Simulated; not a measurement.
# Ta2Ge2O6, r2SCAN: a self-consistent calculation at fixed positions

Program: an electronic-structure code (development build), plane waves with its own PAW datasets. The cell is a known structure type with other elements put in, then strained and with its atoms displaced. It was generated, and needn't be a real material.

## Input

Lengths are in Å, energies in eV and positions fractional. Keys for the starting density, mixing and convergence are left out.

```yaml
crystal:
  lattice:
    - [5.187873, -0.002147, 0.003932]
    - [-2.595796, 4.498343, -1.3e-05]
    - [-2.590812, 1.502311, 4.943607]
  atoms:
    - { symbol: Ta, position: [0.362973, 0.672555, 0.114643] }
    - { symbol: Ta, position: [0.664244, 0.377182, 0.932994] }
    - { symbol: Ge, position: [0.133053, 0.811198, 0.47601] }
    - { symbol: Ge, position: [0.831083, 0.162731, 0.523018] }
    - { symbol: O, position: [0.616555, 0.857467, 0.721531] }
    - { symbol: O, position: [0.214984, 0.049169, 0.764103] }
    - { symbol: O, position: [0.980047, 0.445153, 0.694454] }
    - { symbol: O, position: [0.407936, 0.210119, 0.234801] }
    - { symbol: O, position: [0.77055, 0.948539, 0.259356] }
    - { symbol: O, position: [0.02033, 0.597388, 0.255489] }
kpoints:
  mp_grid: { grid: [4, 4, 4], shift: [0.5, 0.0, 0.0] }
magnetization:
  spin_polarized: false
scf:
  occupations: { method: fermi_dirac }
  lower_state_search: "off"
hamiltonian:
  pseudopotentials: { kind: paw }
  xc: r2scan
total_charge: -1
basis:
  ecutwfc: 500
```

## Result

- Free energy: -31887.2318 eV per cell, -3188.7232 eV per atom (its zero depends on the PAW datasets)
- Energy extrapolated to zero smearing: -31887.1529 eV per cell
- Valence electrons: 91
- k-points at the start of the run: 32
- Spin: not polarised

Electrons near each atom are the smooth valence density's integral over a sphere (radii in Å: Ta 1.40, Ge 1.40, O 0.95). The spheres may overlap, only waves up to 11 Å⁻¹ are summed, and the values aren't ionic charges.

| Atom | Electrons |
|---|---|
| Ta 1 | 11.51 |
| Ta 2 | 11.27 |
| Ge 3 | 14.28 |
| Ge 4 | 14.54 |
| O 5 | 5.86 |
| O 6 | 5.73 |
| O 7 | 5.91 |
| O 8 | 5.72 |
| O 9 | 5.86 |
| O 10 | 5.91 |

Long-wave Fourier components of the smooth valence density, as its integral over the cell times exp(-iG·r), in electrons:

| h k l | d, Å | Re | Im |
|---|---|---|---|
| 0 0 1 | 4.945 | -9.30 | -2.87 |
| 0 1 0 | 4.303 | 4.74 | 2.74 |
| 1 0 0 | 4.302 | 6.41 | 2.95 |
| 1 -1 -1 | 4.301 | 6.17 | -3.86 |
| 0 1 1 | 3.847 | -7.63 | 0.39 |
| 1 -1 0 | 3.846 | -17.6 | -1.54 |
| 1 0 -1 | 3.840 | -14.7 | -3.48 |
| 1 0 1 | 2.862 | -23.1 | 0.29 |
| 0 1 -1 | 2.860 | -20.1 | -2.97 |
| 1 -1 -2 | 2.860 | -24.8 | -6.52 |
| 1 -2 -1 | 2.597 | 16.9 | 2.16 |
| 1 1 0 | 2.595 | 13.0 | 3.53 |
| 2 -1 -1 | 2.594 | 21.2 | 3.49 |
| 0 1 2 | 2.478 | 2.16 | -0.17 |

This state isn't known to be the ground state.
